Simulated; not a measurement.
# Ce4Co2Si6, PBE: a self-consistent calculation at fixed positions

Program: an electronic-structure code (development build), plane waves with its own PAW datasets. The cell is disordered. It was generated, and needn't be a real material.

## Input

Lengths are in Å, energies in eV and positions fractional. Keys for the starting density, mixing and convergence are left out.

```yaml
crystal:
  lattice:
    - [6.489784, 0.648637, -0.682391]
    - [-0.911316, 5.353693, 0.022267]
    - [-0.269205, 0.160546, 7.147479]
  atoms:
    - { symbol: Ce, position: [0.475725, 0.255669, 0.892292] }
    - { symbol: Ce, position: [0.76622, 0.394785, 0.538225] }
    - { symbol: Ce, position: [0.046115, 0.915886, 0.694407] }
    - { symbol: Ce, position: [0.308651, 0.131133, 0.328916] }
    - { symbol: Co, position: [0.894818, 0.640442, 0.015731] }
    - { symbol: Co, position: [0.819377, 0.115152, 0.198963] }
    - { symbol: Si, position: [0.368893, 0.743731, 0.955898] }
    - { symbol: Si, position: [0.044322, 0.692357, 0.337575] }
    - { symbol: Si, position: [0.624351, 0.749915, 0.766011] }
    - { symbol: Si, position: [0.588086, 0.661154, 0.219477] }
    - { symbol: Si, position: [0.211949, 0.47721, 0.590147] }
    - { symbol: Si, position: [0.057742, 0.265281, 0.986923] }
kpoints:
  mp_grid: { grid: [3, 4, 3], shift: [0.0, 0.5, 0.5] }
magnetization:
  spin_polarized: false
scf:
  occupations: { method: fermi_dirac }
  lower_state_search: "off"
hamiltonian:
  pseudopotentials: { kind: paw }
  xc: pbe
basis:
  ecutwfc: 420
```

## Result

- Free energy: -40369.2921 eV per cell, -3364.1077 eV per atom (its zero depends on the PAW datasets)
- Energy extrapolated to zero smearing: -40368.9105 eV per cell
- Valence electrons: 106
- k-points at the start of the run: 18
- Spin: not polarised

Electrons near each atom are the smooth valence density's integral over a sphere (radii in Å: Ce 1.40, Co 1.39, Si 1.40). The spheres may overlap, only waves up to 11 Å⁻¹ are summed, and the values aren't ionic charges.

| Atom | Electrons |
|---|---|
| Ce 1 | 9.50 |
| Ce 2 | 9.51 |
| Ce 3 | 9.55 |
| Ce 4 | 9.40 |
| Co 5 | 16.60 |
| Co 6 | 16.32 |
| Si 7 | 3.62 |
| Si 8 | 3.45 |
| Si 9 | 3.45 |
| Si 10 | 3.26 |
| Si 11 | 3.46 |
| Si 12 | 3.32 |

Long-wave Fourier components of the smooth valence density, as its integral over the cell times exp(-iG·r), in electrons:

| h k l | d, Å | Re | Im |
|---|---|---|---|
| 0 0 1 | 7.083 | 13.9 | -7.43 |
| 1 0 0 | 6.480 | 16.2 | 17.1 |
| 0 1 0 | 5.416 | 2.37 | -6.94 |
| 1 0 -1 | 5.146 | -5.54 | 13.1 |
| 1 0 1 | 4.485 | 13.3 | 5.31 |
| 0 1 1 | 4.352 | -12.6 | -1.12 |
| 1 -1 0 | 4.296 | 1.12 | -18.2 |
| 0 1 -1 | 4.255 | 6.41 | 16.5 |
| 1 1 0 | 4.029 | 0.60 | 6.18 |
| 1 -1 -1 | 3.865 | -11.4 | -8.63 |
| 1 1 -1 | 3.609 | -11.5 | 10.8 |
| 0 0 2 | 3.542 | 1.18 | -5.69 |
| 1 -1 1 | 3.507 | 13.1 | 1.45 |
| 1 1 1 | 3.404 | -10.5 | 7.76 |

This state isn't known to be the ground state.
